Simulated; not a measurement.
# YSe, a composed functional: a self-consistent calculation at fixed positions

Program: an electronic-structure code (development build), plane waves with its own PAW datasets. The cell is a known structure type with other elements put in, at an estimated volume, with no exact symmetry. It was generated, and needn't be a real material.

## Input

Lengths are in Å, energies in eV and positions fractional. Keys for the starting density, mixing and convergence are left out.

```yaml
crystal:
  lattice:
    - [0.01179289, 2.894844, 2.86170461]
    - [2.90400629, -0.0106149, 2.8841124]
    - [2.89234519, 2.90559068, 0.0010462]
  atoms:
    - { symbol: "Y", position: [0.45096, 0.558297, 0.466872] }
    - { symbol: Se, position: [0.97663, 0.999743, 0.020885] }
kpoints:
  mp_grid: { grid: [5, 5, 5], shift: [0.0, 0.0, 0.5] }
magnetization:
  spin_polarized: false
scf:
  occupations: { method: fermi_dirac }
  lower_state_search: "off"
hamiltonian:
  pseudopotentials: { kind: paw }
  xc: { exchange: r2scan, correlation: pbe }
basis:
  ecutwfc: 500
```

## Result

- Free energy: -9340.9276 eV per cell, -4670.4638 eV per atom (its zero depends on the PAW datasets)
- Energy extrapolated to zero smearing: -9340.9110 eV per cell
- Valence electrons: 27
- k-points at the start of the run: 63
- Spin: not polarised

Electrons near each atom are the smooth valence density's integral over a sphere (radii in Å: Y 1.40, Se 1.40). The spheres may overlap, only waves up to 11 Å⁻¹ are summed, and the values aren't ionic charges.

| Atom | Electrons |
|---|---|
| Y 1 | 8.89 |
| Se 2 | 15.29 |

Long-wave Fourier components of the smooth valence density, as its integral over the cell times exp(-iG·r), in electrons:

| h k l | d, Å | Re | Im |
|---|---|---|---|
| 0 1 0 | 3.354 | 6.23 | 2.16 |
| 1 1 1 | 3.338 | 5.90 | -0.69 |
| 0 0 1 | 3.336 | 5.84 | -2.77 |
| 1 0 0 | 3.320 | 5.98 | -0.07 |
| 1 0 1 | 2.905 | 15.1 | 2.67 |
| 0 1 1 | 2.892 | 15.5 | -2.17 |
| 1 1 0 | 2.872 | 15.4 | 1.27 |
| 0 1 -1 | 2.050 | 10.4 | -0.54 |
| 1 1 2 | 2.050 | 10.7 | 0.12 |
| 1 -1 0 | 2.050 | 10.2 | 2.99 |
| 1 2 1 | 2.046 | 10.8 | -0.48 |
| 2 1 1 | 2.035 | 10.4 | 2.57 |
| 1 0 -1 | 2.030 | 10.5 | 2.46 |
| 1 -1 1 | 1.754 | 5.33 | -1.53 |

This state isn't known to be the ground state.
